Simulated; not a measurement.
# Tl2K2O2, PBE: a self-consistent calculation at fixed positions

Program: an electronic-structure code (development build), plane waves with its own PAW datasets. The cell is strained, with displaced atoms. It was generated, and needn't be a real material.

## Input

Lengths are in Å, energies in eV and positions fractional. Keys for the starting density, mixing and convergence are left out.

```yaml
crystal:
  lattice:
    - [-0.011182, 3.691256, -0.02857]
    - [6.578824, -1.8655, -0.006119]
    - [1.842782, 0.042042, -6.14507]
  atoms:
    - { symbol: Tl, position: [0.36675, 0.731762, 0.835342] }
    - { symbol: Tl, position: [0.655314, 0.261384, 0.177301] }
    - { symbol: K, position: [0.10448, 0.261038, 0.651992] }
    - { symbol: K, position: [0.876369, 0.732245, 0.354492] }
    - { symbol: O, position: [0.73571, 0.48034, 0.774163] }
    - { symbol: O, position: [0.242581, 0.483957, 0.235439] }
kpoints:
  mp_grid: { grid: [5, 3, 3], shift: [0.0, 0.0, 0.0] }
magnetization:
  spin_polarized: false
scf:
  occupations: { method: tetrahedron }
  lower_state_search: "off"
hamiltonian:
  pseudopotentials: { kind: paw }
  xc: pbe
basis:
  ecutwfc: 420
```

## Result

- Free energy: -27099.3028 eV per cell, -4516.5505 eV per atom (its zero depends on the PAW datasets)
- Valence electrons: 56
- k-points at the start of the run: 23
- Spin: not polarised

Electrons near each atom are the smooth valence density's integral over a sphere (radii in Å: Tl 1.40, K 1.40, O 0.95). The spheres may overlap, only waves up to 11 Å⁻¹ are summed, and the values aren't ionic charges.

| Atom | Electrons |
|---|---|
| Tl 1 | 11.19 |
| Tl 2 | 11.22 |
| K 3 | 7.90 |
| K 4 | 7.87 |
| O 5 | 5.50 |
| O 6 | 5.51 |

Long-wave Fourier components of the smooth valence density, as the integral over the cell of the density times exp(-iG·r), in electrons:

| h k l | d, Å | Re | Im |
|---|---|---|---|
| 0 1 0 | 6.290 | -14.9 | -1.42 |
| 0 0 1 | 6.139 | 2.82 | -0.27 |
| 0 1 1 | 5.215 | -7.92 | 0.22 |
| 0 1 -1 | 3.868 | 4.01 | 0.36 |
| 1 -1 0 | 3.551 | -4.97 | 1.33 |
| 1 0 0 | 3.532 | -1.60 | 1.19 |
| 0 2 1 | 3.201 | 0.76 | 0.24 |
| 1 0 1 | 3.197 | -2.81 | -0.95 |
| 1 -1 -1 | 3.167 | -2.42 | 0.11 |
| 0 2 0 | 3.145 | -15.4 | 0.99 |
| 0 1 2 | 3.141 | -12.1 | 1.32 |
| 0 0 2 | 3.069 | -20.0 | 1.29 |
| 1 -1 1 | 2.989 | -14.1 | 0.85 |
| 1 0 -1 | 2.941 | -14.2 | 0.45 |

This state isn't known to be the ground state.
